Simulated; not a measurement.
# B6Ru3Lu2, r2SCAN: a self-consistent calculation at fixed positions

Program: an electronic-structure code (development build), plane waves with its own PAW datasets. The cell is a known structure type with other elements put in, then strained and with its atoms displaced. It was generated, and needn't be a real material.

## Input

Lengths are in Å, energies in eV and positions fractional. Keys for the starting density, mixing and convergence are left out.

```yaml
crystal:
  lattice:
    - [3.890827, 4.35507, 0.00609]
    - [3.886067, -4.350859, -0.038615]
    - [0.01466, -0.017825, -3.570088]
  atoms:
    - { symbol: B, position: [0.378946, 0.072529, 0.518379] }
    - { symbol: B, position: [0.609216, 0.925051, 0.545287] }
    - { symbol: B, position: [0.083102, 0.400453, 0.509278] }
    - { symbol: B, position: [0.900808, 0.618124, 0.515765] }
    - { symbol: Ru, position: [0.025121, 0.024678, 0.458279] }
    - { symbol: B, position: [0.354023, 0.362504, 0.505011] }
    - { symbol: B, position: [0.609417, 0.594438, 0.530202] }
    - { symbol: Ru, position: [0.233847, 0.196069, 0.997395] }
    - { symbol: Ru, position: [0.736671, 0.749886, 0.985225] }
    - { symbol: Lu, position: [0.285572, 0.744263, 0.003753] }
    - { symbol: Lu, position: [0.724417, 0.290083, 0.035881] }
kpoints:
  mp_grid: { grid: [3, 3, 5], shift: [0.0, 0.0, 0.5] }
magnetization:
  spin_polarized: false
scf:
  occupations: { method: fermi_dirac, width: 0.047 }
  lower_state_search: "off"
hamiltonian:
  pseudopotentials: { kind: paw }
  xc: r2scan
basis:
  ecutwfc: 500
```

## Result

- Free energy: -48101.0733 eV per cell, -4372.8248 eV per atom (its zero depends on the PAW datasets)
- Energy extrapolated to zero smearing: -48101.0524 eV per cell
- Valence electrons: 116
- k-points at the start of the run: 23
- Spin: not polarised

Electrons near each atom are the smooth valence density's integral over a sphere (radii in Å: B 1.15, Ru 1.40, Lu 1.40). The spheres may overlap, only waves up to 11 Å⁻¹ are summed, and the values aren't ionic charges.

| Atom | Electrons |
|---|---|
| B 1 | 3.64 |
| B 2 | 3.22 |
| B 3 | 3.30 |
| B 4 | 3.29 |
| Ru 5 | 15.92 |
| B 6 | 3.57 |
| B 7 | 3.45 |
| Ru 8 | 16.25 |
| Ru 9 | 15.99 |
| Lu 10 | 23.12 |
| Lu 11 | 23.06 |

Long-wave Fourier components of the smooth valence density, as its integral over the cell times exp(-iG·r), in electrons:

| h k l | d, Å | Re | Im |
|---|---|---|---|
| 1 0 0 | 5.803 | 2.48 | -2.18 |
| 0 1 0 | 5.796 | 8.93 | -0.86 |
| 1 -1 0 | 4.353 | -0.19 | -5.21 |
| 1 1 0 | 3.888 | 20.1 | -15.2 |
| 0 0 1 | 3.570 | 38.4 | -4.91 |
| 0 1 1 | 3.057 | -14.0 | 1.86 |
| 1 0 -1 | 3.041 | -16.0 | 3.89 |
| 1 0 1 | 3.040 | -12.1 | -0.80 |
| 0 1 -1 | 3.022 | -4.25 | 4.54 |
| 2 0 0 | 2.901 | -39.3 | -4.28 |
| 0 2 0 | 2.898 | -36.7 | -1.83 |
| 1 -1 -1 | 2.774 | -20.7 | -5.79 |
| 1 -1 1 | 2.747 | -23.6 | -0.87 |
| 2 -1 0 | 2.720 | 20.5 | -0.85 |

This state isn't known to be the ground state.
